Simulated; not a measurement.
# Sb2Mn2Ca, r2SCAN: a self-consistent calculation at fixed positions

Program: an electronic-structure code (development build), plane waves with its own PAW datasets. The cell is a known structure type with other elements put in, then strained and with its atoms displaced. It was generated, and needn't be a real material.

## Input

Lengths are in Å, energies in eV and positions fractional. Keys for the starting density, mixing and convergence are left out.

```yaml
crystal:
  lattice:
    - [4.350828, 0.014808, -0.03256]
    - [-2.16259, 3.749993, -0.011191]
    - [-0.054576, -0.053169, 7.242433]
  atoms:
    - { symbol: Sb, position: [0.261329, 0.649302, 0.276815] }
    - { symbol: Sb, position: [0.722967, 0.350069, 0.73892] }
    - { symbol: Mn, position: [0.349292, 0.640919, 0.626189] }
    - { symbol: Mn, position: [0.677852, 0.360128, 0.42281] }
    - { symbol: Ca, position: [0.984498, 0.997191, 0.006662] }
kpoints:
  mp_grid: { grid: [5, 5, 3], shift: [0.5, 0.5, 0.0] }
magnetization:
  spin_polarized: false
scf:
  occupations: { method: cold, width: 0.0504 }
  lower_state_search: "off"
hamiltonian:
  pseudopotentials: { kind: paw }
  xc: r2scan
basis:
  ecutwfc: 500
```

## Result

- Free energy: -22625.8044 eV per cell, -4525.1609 eV per atom (its zero depends on the PAW datasets)
- Energy extrapolated to zero smearing: -22625.8050 eV per cell
- Valence electrons: 70
- k-points at the start of the run: 38
- Spin: not polarised

Electrons near each atom are the smooth valence density's integral over a sphere (radii in Å: Sb 1.40, Mn 1.40, Ca 1.40). The spheres may overlap, only waves up to 11 Å⁻¹ are summed, and the values aren't ionic charges.

| Atom | Electrons |
|---|---|
| Sb 1 | 13.33 |
| Sb 2 | 13.49 |
| Mn 3 | 14.45 |
| Mn 4 | 14.57 |
| Ca 5 | 8.42 |

Long-wave Fourier components of the smooth valence density, as the integral over the cell of the density times exp(-iG·r), in electrons:

| h k l | d, Å | Re | Im |
|---|---|---|---|
| 0 0 1 | 7.241 | -16.7 | 3.24 |
| 1 0 0 | 3.776 | -7.95 | 1.55 |
| 0 1 0 | 3.757 | -20.8 | 0.16 |
| 1 -1 0 | 3.754 | -16.6 | 0.46 |
| 0 0 2 | 3.621 | -7.08 | -0.59 |
| 1 0 -1 | 3.376 | 23.2 | 2.62 |
| 0 1 -1 | 3.355 | 13.1 | 2.88 |
| 1 -1 -1 | 3.341 | 13.0 | 0.98 |
| 1 -1 1 | 3.325 | 14.4 | 1.74 |
| 1 0 1 | 3.321 | 7.02 | -4.53 |
| 0 1 1 | 3.315 | 23.8 | -1.12 |
| 1 0 -2 | 2.640 | 15.6 | 3.41 |
| 0 1 -2 | 2.626 | 0.25 | -3.54 |
| 1 -1 -2 | 2.613 | 0.09 | -1.43 |

This state isn't known to be the ground state. Spin polarisation was switched off, and a magnetic state may lie much lower.
